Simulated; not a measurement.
# NiHoSb, PBE: a self-consistent calculation at fixed positions

Program: an electronic-structure code (development build), plane waves with its own PAW datasets. The cell is a crystal's, with a point defect. It was generated, and needn't be a real material.

## Input

Lengths are in Å, energies in eV and positions fractional. Keys for the starting density, mixing and convergence are left out.

```yaml
crystal:
  lattice:
    - [0.032333, 3.236595, 3.038954]
    - [3.10447, 0.013801, 3.057486]
    - [3.09981, 3.250467, 0.018461]
  atoms:
    - { symbol: Ni, position: [0.249727, 0.23586, 0.267029] }
    - { symbol: Ho, position: [0.997407, 0.008778, 0.006255] }
    - { symbol: Sb, position: [0.476735, 0.495313, 0.513418] }
kpoints:
  mp_grid: { grid: [5, 5, 5], shift: [0.0, 0.5, 0.0] }
magnetization:
  spin_polarized: false
scf:
  occupations: { method: fermi_dirac }
  lower_state_search: "off"
hamiltonian:
  pseudopotentials: { kind: paw }
  xc: pbe
basis:
  ecutwfc: 420
```

## Result

- Free energy: -23643.2019 eV per cell, -7881.0673 eV per atom (its zero depends on the PAW datasets)
- Energy extrapolated to zero smearing: -23642.8445 eV per cell
- Valence electrons: 54
- k-points at the start of the run: 63
- Spin: not polarised

Electrons near each atom are the smooth valence density's integral over a sphere (radii in Å: Ni 1.38, Ho 1.40, Sb 1.40). The spheres may overlap, only waves up to 11 Å⁻¹ are summed, and the values aren't ionic charges.

| Atom | Electrons |
|---|---|
| Ni 1 | 17.83 |
| Ho 2 | 19.14 |
| Sb 3 | 13.31 |

Long-wave Fourier components of the smooth valence density, as its integral over the cell times exp(-iG·r), in electrons:

| h k l | d, Å | Re | Im |
|---|---|---|---|
| 1 1 1 | 3.625 | 5.22 | 12.7 |
| 0 1 0 | 3.604 | 6.28 | -15.9 |
| 0 0 1 | 3.595 | 3.42 | -14.4 |
| 1 0 0 | 3.574 | 5.10 | -16.0 |
| 1 0 1 | 3.236 | 9.66 | 1.75 |
| 0 1 1 | 3.086 | 9.02 | -1.55 |
| 1 1 0 | 3.039 | 8.83 | -0.20 |
| 1 1 2 | 2.243 | 28.6 | -2.62 |
| 1 -1 0 | 2.224 | 28.4 | 0.53 |
| 0 1 -1 | 2.216 | 28.2 | 2.79 |
| 2 1 1 | 2.215 | 28.2 | 0.72 |
| 1 2 1 | 2.178 | 27.8 | 0.21 |
| 1 0 -1 | 2.152 | 27.4 | 3.22 |
| 2 1 2 | 1.938 | 2.20 | -11.8 |

This state isn't known to be the ground state.
